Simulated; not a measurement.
# Y4NiSi2S7, r2SCAN +U: a self-consistent calculation at fixed positions

Program: an electronic-structure code (development build), plane waves with its own PAW datasets. The cell is a known structure type with other elements put in, at an estimated volume. It was generated, and needn't be a real material.

## Input

Lengths are in Å, energies in eV and positions fractional. Keys for the starting density, mixing and convergence are left out.

```yaml
crystal:
  lattice:
    - [0.0, 5.799171, 0.0]
    - [6.303992, -2.899585, 0.0]
    - [1.351131, 0.0, -8.809129]
  atoms:
    - { symbol: "Y", position: [0.716, 0.42, 0.8605] }
    - { symbol: "Y", position: [0.296, 0.58, 0.1395] }
    - { symbol: Ni, position: [0.0, 0.0, 0.0] }
    - { symbol: "Y", position: [0.1599, 0.2818, 0.564] }
    - { symbol: "Y", position: [0.8781, 0.7182, 0.436] }
    - { symbol: Si, position: [0.4205, 0.851, 0.7157] }
    - { symbol: Si, position: [0.5695, 0.149, 0.2843] }
    - { symbol: S, position: [0.0621, 0.5722, 0.6503] }
    - { symbol: S, position: [0.4899, 0.4278, 0.3497] }
    - { symbol: S, position: [0.3257, 0.1254, 0.7826] }
    - { symbol: S, position: [0.2003, 0.8746, 0.2174] }
    - { symbol: S, position: [0.605, 0.724, 0.9107] }
    - { symbol: S, position: [0.881, 0.276, 0.0893] }
    - { symbol: S, position: [0.721, 0.0, 0.5] }
kpoints:
  mp_grid: { grid: [4, 3, 2], shift: [0.5, 0.0, 0.0] }
magnetization:
  spin_polarized: false
scf:
  occupations: { method: fermi_dirac }
  lower_state_search: "off"
hamiltonian:
  pseudopotentials: { kind: paw }
  xc: r2scan
  hubbard: { projectors: atomic, sites: [{ species: Ni, l: d, u_eff: 5.48 }] }
basis:
  ecutwfc: 500
```

## Result

- Free energy: -28913.7290 eV per cell, -2065.2664 eV per atom (its zero depends on the PAW datasets)
- Energy extrapolated to zero smearing: -28913.6368 eV per cell
- Valence electrons: 112
- k-points at the start of the run: 12
- Spin: not polarised

Electrons near each atom are the smooth valence density's integral over a sphere (radii in Å: Y 1.40, Ni 1.38, Si 1.40, S 1.32). The spheres may overlap, only waves up to 11 Å⁻¹ are summed, and the values aren't ionic charges.

| Atom | Electrons |
|---|---|
| Y 1 | 9.08 |
| Y 2 | 9.08 |
| Ni 3 | 17.38 |
| Y 4 | 9.10 |
| Y 5 | 9.10 |
| Si 6 | 3.33 |
| Si 7 | 3.33 |
| S 8 | 5.66 |
| S 9 | 5.66 |
| S 10 | 5.55 |
| S 11 | 5.55 |
| S 12 | 5.54 |
| S 13 | 5.54 |
| S 14 | 5.50 |

Eigenvalues of the Hubbard occupation matrices (for one spin):

- Ni 3 3d: 0.91 0.92 0.92 0.96 0.96

Long-wave Fourier components of the smooth valence density, as its integral over the cell times exp(-iG·r), in electrons:

| h k l | d, Å | Re | Im |
|---|---|---|---|
| 0 0 1 | 8.809 | 10.0 | 0.00 |
| 0 1 0 | 6.231 | 2.60 | 0.00 |
| 0 1 1 | 5.495 | 16.6 | 0.00 |
| 1 -1 0 | 5.258 | 16.0 | -1.30 |
| 1 0 0 | 5.258 | 16.0 | -1.30 |
| 0 1 -1 | 4.758 | 3.42 | 0.00 |
| 1 -1 -1 | 4.647 | 2.37 | 1.04 |
| 1 0 1 | 4.647 | 2.37 | 1.04 |
| 0 0 2 | 4.405 | 17.1 | 0.00 |
| 1 0 -1 | 4.393 | 10.0 | 1.33 |
| 1 -1 1 | 4.393 | 10.0 | 1.33 |
| 0 1 2 | 3.885 | 10.7 | 0.00 |
| 1 0 2 | 3.488 | 2.87 | 0.23 |
| 1 -1 -2 | 3.488 | 2.87 | 0.23 |

This state isn't known to be the ground state.
